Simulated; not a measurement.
# K2TiF6Sc4Se8, PBE: a self-consistent calculation at fixed positions

Program: an electronic-structure code (development build), plane waves with its own PAW datasets. The cell is a stack of two films. It was generated, and needn't be a real material.

## Input

Lengths are in Å, energies in eV and positions fractional. Keys for the starting density, mixing and convergence are left out.

```yaml
crystal:
  lattice:
    - [7.053635, -0.004607, 0.004581]
    - [-0.002888, 4.43226, -0.000878]
    - [0.008814, -0.002694, 13.641538]
  atoms:
    - { symbol: K, position: [0.315263, 0.953002, 0.272946] }
    - { symbol: K, position: [0.323833, 0.623965, 0.058415] }
    - { symbol: Ti, position: [0.79952, 0.338912, 0.175034] }
    - { symbol: F, position: [0.581908, 0.511904, 0.219077] }
    - { symbol: F, position: [0.04883, 0.523098, 0.215289] }
    - { symbol: F, position: [0.804564, 0.511728, 0.05225] }
    - { symbol: F, position: [0.604737, 0.060267, 0.097657] }
    - { symbol: F, position: [0.058905, 0.064184, 0.114668] }
    - { symbol: F, position: [0.835307, 0.092877, 0.27551] }
    - { symbol: Sc, position: [0.705869, 0.869694, 0.59612] }
    - { symbol: Sc, position: [0.717741, 0.841942, 0.909421] }
    - { symbol: Sc, position: [0.174345, 0.374753, 0.431909] }
    - { symbol: Sc, position: [0.169872, 0.358858, 0.755456] }
    - { symbol: Se, position: [0.067172, 0.867427, 0.590135] }
    - { symbol: Se, position: [0.089064, 0.867944, 0.924134] }
    - { symbol: Se, position: [0.803384, 0.397308, 0.405695] }
    - { symbol: Se, position: [0.803589, 0.365768, 0.741927] }
    - { symbol: Se, position: [0.467467, 0.38084, 0.600711] }
    - { symbol: Se, position: [0.440519, 0.297846, 0.920829] }
    - { symbol: Se, position: [0.446323, 0.861766, 0.440048] }
    - { symbol: Se, position: [0.440718, 0.882081, 0.758369] }
kpoints:
  mp_grid: { grid: [3, 4, 2], shift: [0.5, 0.5, 0.5] }
magnetization:
  spin_polarized: false
scf:
  occupations: { method: fermi_dirac }
  lower_state_search: "off"
hamiltonian:
  pseudopotentials: { kind: paw }
  xc: pbe
basis:
  ecutwfc: 420
```

## Result

- Free energy: -62737.4325 eV per cell, -2987.4968 eV per atom (its zero depends on the PAW datasets)
- Energy extrapolated to zero smearing: -62737.2670 eV per cell
- Valence electrons: 244
- k-points at the start of the run: 12
- Spin: not polarised

Electrons near each atom are the smooth valence density's integral over a sphere (radii in Å: K 1.40, Ti 1.40, F 0.96, Sc 1.40, Se 1.40). The spheres may overlap, only waves up to 11 Å⁻¹ are summed, and the values aren't ionic charges.

| Atom | Electrons |
|---|---|
| K 1 | 7.99 |
| K 2 | 8.02 |
| Ti 3 | 11.99 |
| F 4 | 6.72 |
| F 5 | 6.67 |
| F 6 | 6.72 |
| F 7 | 6.67 |
| F 8 | 6.64 |
| F 9 | 6.74 |
| Sc 10 | 9.45 |
| Sc 11 | 9.28 |
| Sc 12 | 9.34 |
| Sc 13 | 9.32 |
| Se 14 | 14.97 |
| Se 15 | 14.95 |
| Se 16 | 14.87 |
| Se 17 | 15.00 |
| Se 18 | 14.93 |
| Se 19 | 14.98 |
| Se 20 | 15.04 |
| Se 21 | 14.89 |

Long-wave Fourier components of the smooth valence density, as its integral over the cell times exp(-iG·r), in electrons:

| h k l | d, Å | Re | Im |
|---|---|---|---|
| 0 0 1 | 13.642 | -3.47 | 13.9 |
| 1 0 0 | 7.054 | -11.6 | 8.02 |
| 0 0 2 | 6.821 | 0.47 | -3.63 |
| 1 0 1 | 6.269 | 17.3 | -11.2 |
| 1 0 -1 | 6.262 | -7.33 | 13.6 |
| 1 0 2 | 4.906 | 4.50 | -17.6 |
| 1 0 -2 | 4.900 | -15.8 | -6.68 |
| 0 0 3 | 4.547 | -6.06 | 1.55 |
| 0 1 0 | 4.432 | -2.62 | -7.57 |
| 0 1 -1 | 4.216 | 12.2 | -10.6 |
| 0 1 1 | 4.215 | -5.99 | 7.56 |
| 1 0 3 | 3.824 | 6.24 | 4.13 |
| 1 0 -3 | 3.820 | -6.37 | -4.16 |
| 1 -1 0 | 3.755 | -21.4 | -16.0 |

This state isn't known to be the ground state.
